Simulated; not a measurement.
# Be7Hg4, r2SCAN: a self-consistent calculation at fixed positions

Program: an electronic-structure code (development build), plane waves with its own PAW datasets. The cell is a crystal's, with a point defect. It was generated, and needn't be a real material.

## Input

Lengths are in Å, energies in eV and positions fractional. Keys for the starting density, mixing and convergence are left out.

```yaml
crystal:
  lattice:
    - [4.904428, -0.008284, 0.011803]
    - [-2.459388, 4.254033, -0.001738]
    - [0.019204, 0.007821, 7.992799]
  atoms:
    - { symbol: Be, position: [0.882047, 0.647431, 0.299597] }
    - { symbol: Be, position: [0.28833, 0.157003, 0.268218] }
    - { symbol: Be, position: [0.164382, 0.32432, 0.756745] }
    - { symbol: Be, position: [0.864846, 0.253795, 0.199435] }
    - { symbol: Be, position: [0.647866, 0.835408, 0.753278] }
    - { symbol: Be, position: [0.063189, 0.982842, 0.981837] }
    - { symbol: Be, position: [0.041683, 0.05854, 0.484814] }
    - { symbol: Hg, position: [0.33479, 0.66436, 0.032189] }
    - { symbol: Hg, position: [0.660634, 0.419536, 0.582791] }
    - { symbol: Hg, position: [0.305103, 0.694149, 0.464068] }
    - { symbol: Hg, position: [0.654104, 0.270772, 0.916939] }
kpoints:
  mp_grid: { grid: [4, 4, 3], shift: [0.0, 0.5, 0.0] }
magnetization:
  spin_polarized: false
scf:
  occupations: { method: fermi_dirac, width: 0.0215 }
  lower_state_search: "off"
hamiltonian:
  pseudopotentials: { kind: paw }
  xc: r2scan
basis:
  ecutwfc: 500
```

## Result

- Free energy: -55957.3916 eV per cell, -5087.0356 eV per atom (its zero depends on the PAW datasets)
- Energy extrapolated to zero smearing: -55957.3896 eV per cell
- Valence electrons: 94
- k-points at the start of the run: 24
- Spin: not polarised

Electrons near each atom are the smooth valence density's integral over a sphere (radii in Å: Be 1.31, Hg 1.40). The spheres may overlap, only waves up to 11 Å⁻¹ are summed, and the values aren't ionic charges.

| Atom | Electrons |
|---|---|
| Be 1 | 1.87 |
| Be 2 | 1.70 |
| Be 3 | 1.70 |
| Be 4 | 1.71 |
| Be 5 | 1.71 |
| Be 6 | 1.59 |
| Be 7 | 1.74 |
| Hg 8 | 18.70 |
| Hg 9 | 18.74 |
| Hg 10 | 18.70 |
| Hg 11 | 18.76 |

Long-wave Fourier components of the smooth valence density, as its integral over the cell times exp(-iG·r), in electrons:

| h k l | d, Å | Re | Im |
|---|---|---|---|
| 0 0 1 | 7.993 | -0.03 | 9.12 |
| 1 -1 0 | 4.254 | -27.1 | -2.06 |
| 0 1 0 | 4.250 | -27.0 | 3.61 |
| 1 0 0 | 4.242 | -27.0 | -2.40 |
| 0 0 2 | 3.996 | 40.1 | 1.46 |
| 1 -1 1 | 3.760 | 7.89 | 7.41 |
| 0 1 1 | 3.756 | 22.5 | -12.0 |
| 1 0 1 | 3.755 | -20.2 | -5.68 |
| 1 -1 -1 | 3.750 | -20.8 | 7.99 |
| 0 1 -1 | 3.749 | -8.30 | -3.04 |
| 1 0 -1 | 3.739 | 14.4 | 7.20 |
| 1 -1 2 | 2.917 | -19.8 | -3.48 |
| 1 0 2 | 2.916 | -14.5 | -9.59 |
| 0 1 2 | 2.914 | -10.8 | 19.8 |

This state isn't known to be the ground state.
